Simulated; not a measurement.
# CePd, HSE06: a self-consistent calculation at fixed positions

Program: an electronic-structure code (development build), plane waves with its own PAW datasets. The cell is a known structure type with other elements put in, at an estimated volume. It was generated, and needn't be a real material.

## Input

Lengths are in Å, energies in eV and positions fractional. Keys for the starting density, mixing and convergence are left out.

```yaml
crystal:
  lattice:
    - [3.59903836, 0.0, 0.0]
    - [0.0, 3.59903836, 0.0]
    - [0.0, 0.0, 3.59903836]
  atoms:
    - { symbol: Ce, position: [0.5, 0.5, 0.5], spin: 1.0 }
    - { symbol: Pd, position: [0.0, 0.0, 0.0], spin: -1.0 }
kpoints:
  mp_grid: { grid: [5, 5, 5], shift: [0, 0, 0] }
magnetization:
  spin_polarized: true
scf:
  occupations: { method: methfessel_paxton, width: 0.0731 }
hamiltonian:
  pseudopotentials: { kind: paw }
  xc: hse06
basis:
  ecutwfc: 420
```

## Result

- Free energy: -13555.8770 eV per cell, -6777.9385 eV per atom (its zero depends on the PAW datasets)
- Energy extrapolated to zero smearing: -13555.8767 eV per cell
- Valence electrons: 30
- k-points at the start of the run: 10
- Spin: collinear
- Total spin moment of the cell: about 1.6 μB

Electrons near each atom are the smooth valence density's integral over a sphere (radii in Å: Ce 1.40, Pd 1.40). The spheres may overlap, only waves up to 11 Å⁻¹ are summed, and the values aren't ionic charges. The spin moments are the program's own, from other spheres that don't overlap.

| Atom | Electrons | Spin moment, μB |
|---|---|---|
| Ce 1 | 9.32 | 1.17 |
| Pd 2 | 17.37 | 0.11 |

Long-wave Fourier components of the smooth valence density, as the integral over the cell of the density times exp(-iG·r), in electrons:

| h k l | d, Å | Re | Im |
|---|---|---|---|
| 0 0 1 | 3.599 | 7.36 | 0.00 |
| 0 1 0 | 3.599 | 7.36 | 0.00 |
| 1 0 0 | 3.599 | 7.36 | 0.00 |
| 0 1 1 | 2.545 | 13.3 | 0.00 |
| 0 1 -1 | 2.545 | 13.3 | 0.00 |
| 1 0 1 | 2.545 | 13.3 | 0.00 |
| 1 0 -1 | 2.545 | 13.3 | 0.00 |
| 1 1 0 | 2.545 | 13.3 | 0.00 |
| 1 -1 0 | 2.545 | 13.3 | 0.00 |
| 1 1 1 | 2.078 | 5.86 | 0.00 |
| 1 1 -1 | 2.078 | 5.90 | 0.00 |
| 1 -1 1 | 2.078 | 5.90 | 0.00 |
| 1 -1 -1 | 2.078 | 5.90 | 0.00 |
| 0 0 2 | 1.800 | 7.02 | 0.00 |

This state isn't known to be the ground state. A hybrid can settle in a wrong state on a partly filled d or f shell, so these values are doubtful.
